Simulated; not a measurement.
# Ga2Pr6, a composed functional: a self-consistent calculation at fixed positions

Program: an electronic-structure code (development build), plane waves with its own PAW datasets. The cell matches entry 1523113 of the Crystallography Open Database, at 1.012 times its volume per atom.

## Input

Lengths are in Å, energies in eV and positions fractional. Keys for the starting density, mixing and convergence are left out.

```yaml
crystal:
  lattice:
    - [5.53150298, 5.53150298, 0.0]
    - [5.53150298, -5.53150298, 0.0]
    - [0.0, 0.0, 5.53150298]
  atoms:
    - { symbol: Ga, position: [0.0, 0.0, 0.0], spin: 0.0 }
    - { symbol: Ga, position: [0.5, 0.5, 0.0], spin: 0.0 }
    - { symbol: Pr, position: [0.25, 0.75, 0.5], spin: 2.0 }
    - { symbol: Pr, position: [0.75, 0.25, 0.5], spin: 2.0 }
    - { symbol: Pr, position: [0.25, 0.25, 0.5], spin: 2.0 }
    - { symbol: Pr, position: [0.75, 0.75, 0.5], spin: 2.0 }
    - { symbol: Pr, position: [0.0, 0.5, 0.0], spin: 2.0 }
    - { symbol: Pr, position: [0.5, 0.0, 0.0], spin: 2.0 }
kpoints:
  mp_grid: { grid: [3, 3, 3], shift: [0.0, 0.0, 0.0] }
magnetization:
  spin_polarized: true
scf:
  occupations: { method: cold, width: 0.1655 }
hamiltonian:
  pseudopotentials: { kind: paw }
  xc:
    exchange: { pbe: { weight: 1.0, kappa: 1.245, mu: 0.1267 } }
    correlation: { lyp: 1.0 }
basis:
  ecutwfc: 420
```

## Result

- Free energy: -48459.7454 eV per cell, -6057.4682 eV per atom (its zero depends on the PAW datasets)
- Energy extrapolated to zero smearing: -48459.7808 eV per cell
- Valence electrons: 104
- k-points at the start of the run: 14 (the crystal's symmetry wasn't imposed)
- Spin: collinear
- Total spin moment of the cell: about 16.2 μB

Electrons near each atom are the smooth valence density's integral over a sphere (radii in Å: Ga 1.40, Pr 1.40). The spheres may overlap, only waves up to 11 Å⁻¹ are summed, and the values aren't ionic charges. The spin moments are the program's own, from other spheres that don't overlap.

| Atom | Electrons | Spin moment, μB |
|---|---|---|
| Ga 1 | 11.63 | -0.13 |
| Ga 2 | 11.63 | -0.13 |
| Pr 3 | 10.37 | 2.60 |
| Pr 4 | 10.37 | 2.60 |
| Pr 5 | 10.37 | 2.60 |
| Pr 6 | 10.37 | 2.60 |
| Pr 7 | 10.37 | 2.58 |
| Pr 8 | 10.37 | 2.58 |

Long-wave Fourier components of the smooth valence density, as its integral over the cell times exp(-iG·r), in electrons:

| h k l | d, Å | Re | Im |
|---|---|---|---|
| 0 0 1 | 5.532 | 3.54 | 0.00 |
| 1 1 0 | 5.532 | 3.51 | 0.00 |
| 1 -1 0 | 5.532 | 3.51 | 0.00 |
| 2 0 0 | 3.911 | 5.67 | 0.00 |
| 0 2 0 | 3.911 | 5.67 | 0.00 |
| 1 1 1 | 3.911 | 5.70 | 0.00 |
| 1 1 -1 | 3.911 | 5.70 | 0.00 |
| 1 -1 1 | 3.911 | 5.70 | 0.00 |
| 1 -1 -1 | 3.911 | 5.70 | 0.00 |
| 0 2 1 | 3.194 | 55.2 | 0.00 |
| 0 2 -1 | 3.194 | 55.2 | 0.00 |
| 2 0 1 | 3.194 | 55.2 | 0.00 |
| 2 0 -1 | 3.194 | 55.2 | 0.00 |
| 0 0 2 | 2.766 | 47.5 | 0.00 |

This state isn't known to be the ground state. An open f shell has many self-consistent states, and a run often ends in a higher one.
